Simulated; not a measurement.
# Pb2F2Br2, a composed functional: a self-consistent calculation at fixed positions

Program: an electronic-structure code (development build), plane waves with its own PAW datasets. The cell is strained, with displaced atoms. It was generated, and needn't be a real material.

## Input

Lengths are in Å, energies in eV and positions fractional. Keys for the starting density, mixing and convergence are left out.

```yaml
crystal:
  lattice:
    - [4.21545, -0.005532, -0.002723]
    - [-0.005532, 4.271223, -0.017523]
    - [-0.004945, -0.031817, 7.699546]
  atoms:
    - { symbol: Pb, position: [0.999505, 0.503288, 0.193261] }
    - { symbol: Pb, position: [0.503171, 0.994437, 0.804869] }
    - { symbol: F, position: [0.002481, 0.009696, 0.004864] }
    - { symbol: F, position: [0.493434, 0.506055, 0.003193] }
    - { symbol: Br, position: [0.003819, 0.502775, 0.654439] }
    - { symbol: Br, position: [0.512444, 0.997441, 0.353293] }
kpoints:
  mp_grid: { grid: [4, 4, 3], shift: [0.0, 0.0, 0.5] }
magnetization:
  spin_polarized: false
scf:
  occupations: { method: gaussian, width: 0.0125 }
  lower_state_search: "off"
hamiltonian:
  pseudopotentials: { kind: paw }
  xc:
    exchange: { pbe: { weight: 1.0, kappa: 0.926, mu: 0.2003 } }
    correlation: pbesol
basis:
  ecutwfc: 420
```

## Result

- Free energy: -30970.2105 eV per cell, -5161.7017 eV per atom (its zero depends on the PAW datasets)
- Energy extrapolated to zero smearing: -30970.2105 eV per cell
- Valence electrons: 56
- k-points at the start of the run: 26
- Spin: not polarised

Electrons near each atom are the smooth valence density's integral over a sphere (radii in Å: Pb 1.40, F 0.96, Br 1.40). The spheres may overlap, only waves up to 11 Å⁻¹ are summed, and the values aren't ionic charges.

| Atom | Electrons |
|---|---|
| Pb 1 | 11.72 |
| Pb 2 | 11.71 |
| F 3 | 6.66 |
| F 4 | 6.66 |
| Br 5 | 6.07 |
| Br 6 | 6.06 |

Long-wave Fourier components of the smooth valence density, as its integral over the cell times exp(-iG·r), in electrons:

| h k l | d, Å | Re | Im |
|---|---|---|---|
| 0 0 1 | 7.699 | 14.8 | -0.13 |
| 0 1 0 | 4.271 | -0.01 | 0.55 |
| 1 0 0 | 4.215 | 0.02 | 0.11 |
| 0 0 2 | 3.850 | -4.44 | -0.64 |
| 0 1 -1 | 3.748 | -0.14 | -10.3 |
| 0 1 1 | 3.722 | -0.40 | 10.2 |
| 1 0 -1 | 3.700 | 0.07 | 9.92 |
| 1 0 1 | 3.696 | 0.43 | -10.7 |
| 1 -1 0 | 3.004 | -9.62 | 1.21 |
| 1 1 0 | 2.996 | -9.57 | -0.08 |
| 0 1 -2 | 2.871 | 0.20 | -14.5 |
| 0 1 2 | 2.848 | 0.07 | 13.4 |
| 1 0 -2 | 2.845 | 0.20 | 13.6 |
| 1 0 2 | 2.841 | -0.49 | -14.5 |

This state isn't known to be the ground state.
